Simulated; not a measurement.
# Si4Pt4Hf4, PBE: a self-consistent calculation at fixed positions

Program: an electronic-structure code (development build), plane waves with its own PAW datasets. The cell is a crystal's, with a point defect. It was generated, and needn't be a real material.

## Input

Lengths are in Å, energies in eV and positions fractional. Keys for the starting density, mixing and convergence are left out.

```yaml
crystal:
  lattice:
    - [6.711085, -0.074414, 0.120071]
    - [-0.044121, 3.930341, 0.080487]
    - [0.137617, 0.155584, 7.886543]
  atoms:
    - { symbol: Si, position: [0.767509, 0.228833, 0.60861] }
    - { symbol: Si, position: [0.726486, 0.751705, 0.1398] }
    - { symbol: Si, position: [0.264871, 0.307677, 0.874613] }
    - { symbol: Pt, position: [0.257274, 0.723197, 0.38705] }
    - { symbol: Hf, position: [0.013808, 0.278675, 0.180591] }
    - { symbol: Hf, position: [0.479765, 0.721476, 0.663077] }
    - { symbol: Hf, position: [0.551874, 0.265383, 0.330701] }
    - { symbol: Hf, position: [0.950566, 0.770958, 0.820696] }
    - { symbol: Pt, position: [0.12603, 0.241935, 0.574683] }
    - { symbol: Pt, position: [0.348502, 0.777852, 0.059288] }
    - { symbol: Si, position: [0.623052, 0.244165, 0.928607] }
    - { symbol: Pt, position: [0.872855, 0.736065, 0.43736] }
kpoints:
  mp_grid: { grid: [3, 5, 3], shift: [0.0, 0.0, 0.5] }
magnetization:
  spin_polarized: false
scf:
  occupations: { method: fermi_dirac }
  lower_state_search: "off"
hamiltonian:
  pseudopotentials: { kind: paw }
  xc: pbe
basis:
  ecutwfc: 420
```

## Result

- Free energy: -115528.9388 eV per cell, -9627.4116 eV per atom (its zero depends on the PAW datasets)
- Energy extrapolated to zero smearing: -115528.8353 eV per cell
- Valence electrons: 192
- k-points at the start of the run: 23
- Spin: not polarised

Electrons near each atom are the smooth valence density's integral over a sphere (radii in Å: Si 1.40, Pt 1.40, Hf 1.40). The spheres may overlap, only waves up to 11 Å⁻¹ are summed, and the values aren't ionic charges.

| Atom | Electrons |
|---|---|
| Si 1 | 3.91 |
| Si 2 | 3.64 |
| Si 3 | 3.67 |
| Pt 4 | 17.33 |
| Hf 5 | 23.86 |
| Hf 6 | 23.99 |
| Hf 7 | 24.02 |
| Hf 8 | 23.89 |
| Pt 9 | 17.23 |
| Pt 10 | 17.09 |
| Si 11 | 3.32 |
| Pt 12 | 17.26 |

Long-wave Fourier components of the smooth valence density, as the integral over the cell of the density times exp(-iG·r), in electrons:

| h k l | d, Å | Re | Im |
|---|---|---|---|
| 0 0 1 | 7.878 | -26.2 | -13.0 |
| 1 0 0 | 6.707 | 10.0 | -14.2 |
| 1 0 1 | 5.200 | 8.12 | 1.64 |
| 1 0 -1 | 5.018 | 14.3 | -3.31 |
| 0 0 2 | 3.939 | -15.4 | 1.86 |
| 0 1 0 | 3.927 | -7.30 | 22.4 |
| 0 1 1 | 3.573 | -34.4 | 6.37 |
| 0 1 -1 | 3.459 | 45.6 | -3.83 |
| 1 0 2 | 3.451 | -17.4 | -8.79 |
| 1 -1 0 | 3.424 | -2.38 | 8.87 |
| 1 1 0 | 3.355 | 7.70 | -7.19 |
| 2 0 0 | 3.353 | 45.6 | 12.1 |
| 1 0 -2 | 3.344 | 16.9 | -15.2 |
| 1 -1 -1 | 3.160 | -6.56 | -20.6 |

This state isn't known to be the ground state.
